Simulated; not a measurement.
# SbRhEr2, PBE: a self-consistent calculation at fixed positions

Program: an electronic-structure code (development build), plane waves with its own PAW datasets. The cell is a known structure type with other elements put in, then strained and with its atoms displaced. It was generated, and needn't be a real material.

## Input

Lengths are in Å, energies in eV and positions fractional. Keys for the starting density, mixing and convergence are left out.

```yaml
crystal:
  lattice:
    - [-0.065948, 3.586822, 3.560353]
    - [3.582545, -0.061616, 3.55602]
    - [3.563099, 3.563043, -0.04217]
  atoms:
    - { symbol: Sb, position: [0.018961, 0.966739, 0.991099] }
    - { symbol: Rh, position: [0.740733, 0.766288, 0.762121] }
    - { symbol: Er, position: [0.241304, 0.261727, 0.207248] }
    - { symbol: Er, position: [0.540434, 0.533411, 0.506166] }
kpoints:
  mp_grid: { grid: [4, 4, 4], shift: [0.0, 0.5, 0.0] }
magnetization:
  spin_polarized: false
scf:
  occupations: { method: fermi_dirac }
  lower_state_search: "off"
hamiltonian:
  pseudopotentials: { kind: paw }
  xc: pbe
basis:
  ecutwfc: 420
```

## Result

- Free energy: -37061.6438 eV per cell, -9265.4110 eV per atom (its zero depends on the PAW datasets)
- Energy extrapolated to zero smearing: -37061.1358 eV per cell
- Valence electrons: 76
- k-points at the start of the run: 32
- Spin: not polarised

Electrons near each atom are the smooth valence density's integral over a sphere (radii in Å: Sb 1.40, Rh 1.40, Er 1.40). The spheres may overlap, only waves up to 11 Å⁻¹ are summed, and the values aren't ionic charges.

| Atom | Electrons |
|---|---|
| Sb 1 | 13.16 |
| Rh 2 | 16.06 |
| Er 3 | 20.17 |
| Er 4 | 20.15 |

Long-wave Fourier components of the smooth valence density, as its integral over the cell times exp(-iG·r), in electrons:

| h k l | d, Å | Re | Im |
|---|---|---|---|
| 1 0 0 | 4.189 | -5.52 | -0.90 |
| 0 1 0 | 4.182 | -5.96 | 1.95 |
| 0 0 1 | 4.153 | -0.53 | -2.07 |
| 1 1 1 | 4.088 | -9.98 | 13.4 |
| 1 0 1 | 3.605 | -1.97 | -10.3 |
| 0 1 1 | 3.605 | -2.46 | -2.28 |
| 1 1 0 | 3.579 | -3.84 | -5.49 |
| 1 -1 0 | 2.580 | 42.5 | 0.12 |
| 1 0 -1 | 2.557 | 42.0 | -5.62 |
| 0 1 -1 | 2.554 | 41.7 | -5.65 |
| 2 1 1 | 2.526 | 38.3 | -5.34 |
| 1 2 1 | 2.523 | 38.2 | -5.57 |
| 1 1 2 | 2.519 | 38.4 | -0.52 |
| 1 -1 -1 | 2.192 | -1.95 | 1.51 |

This state isn't known to be the ground state.
